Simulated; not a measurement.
# Ba2Zn2S2O2, r2SCAN: a self-consistent calculation at fixed positions

Program: an electronic-structure code (development build), plane waves with its own PAW datasets. The cell is disordered. It was generated, and needn't be a real material.

## Input

Lengths are in Å, energies in eV and positions fractional. Keys for the starting density, mixing and convergence are left out.

```yaml
crystal:
  lattice:
    - [5.814993, -1.097607, -0.189753]
    - [-0.468157, 5.099496, 0.303251]
    - [0.322951, 0.145142, 5.499864]
  atoms:
    - { symbol: Ba, position: [0.183013, 0.306351, 0.828029] }
    - { symbol: Ba, position: [0.275842, 0.875227, 0.357014] }
    - { symbol: Zn, position: [0.945686, 0.256585, 0.33678] }
    - { symbol: Zn, position: [0.755937, 0.796254, 0.200552] }
    - { symbol: S, position: [0.650498, 0.288369, 0.049952] }
    - { symbol: S, position: [0.805916, 0.552919, 0.577486] }
    - { symbol: O, position: [0.624845, 0.646634, 0.862439] }
    - { symbol: O, position: [0.349172, 0.856255, 0.865371] }
kpoints:
  mp_grid: { grid: [3, 4, 4], shift: [0.5, 0.5, 0.5] }
magnetization:
  spin_polarized: false
scf:
  occupations: { method: cold, width: 0.0344 }
  lower_state_search: "off"
hamiltonian:
  pseudopotentials: { kind: paw }
  xc: r2scan
basis:
  ecutwfc: 500
```

## Result

- Free energy: -21528.5138 eV per cell, -2691.0642 eV per atom (its zero depends on the PAW datasets)
- Energy extrapolated to zero smearing: -21528.5138 eV per cell
- Valence electrons: 68
- k-points at the start of the run: 24
- Spin: not polarised

Electrons near each atom are the smooth valence density's integral over a sphere (radii in Å: Ba 1.40, Zn 1.40, S 1.32, O 0.95). The spheres may overlap, only waves up to 11 Å⁻¹ are summed, and the values aren't ionic charges.

| Atom | Electrons |
|---|---|
| Ba 1 | 7.43 |
| Ba 2 | 7.46 |
| Zn 3 | 11.47 |
| Zn 4 | 11.25 |
| S 5 | 5.32 |
| S 6 | 5.36 |
| O 7 | 5.49 |
| O 8 | 5.50 |

Long-wave Fourier components of the smooth valence density, as the integral over the cell of the density times exp(-iG·r), in electrons:

| h k l | d, Å | Re | Im |
|---|---|---|---|
| 1 0 0 | 5.685 | 3.86 | 8.43 |
| 0 0 1 | 5.488 | 4.33 | -9.22 |
| 0 1 0 | 4.911 | -0.17 | 3.74 |
| 1 -1 0 | 4.366 | 2.20 | 5.64 |
| 1 0 1 | 4.040 | 1.03 | -7.93 |
| 1 0 -1 | 3.864 | -22.4 | 10.7 |
| 0 1 1 | 3.833 | -0.02 | -3.60 |
| 0 1 -1 | 3.508 | 1.50 | 11.6 |
| 1 -1 -1 | 3.494 | 0.76 | -0.19 |
| 1 -1 1 | 3.345 | 10.8 | 0.21 |
| 1 1 0 | 3.291 | -5.83 | -19.4 |
| 1 1 1 | 2.935 | -0.78 | 3.56 |
| 2 0 0 | 2.843 | -10.6 | 3.59 |
| 2 -1 0 | 2.825 | -2.13 | 20.9 |

This state isn't known to be the ground state.
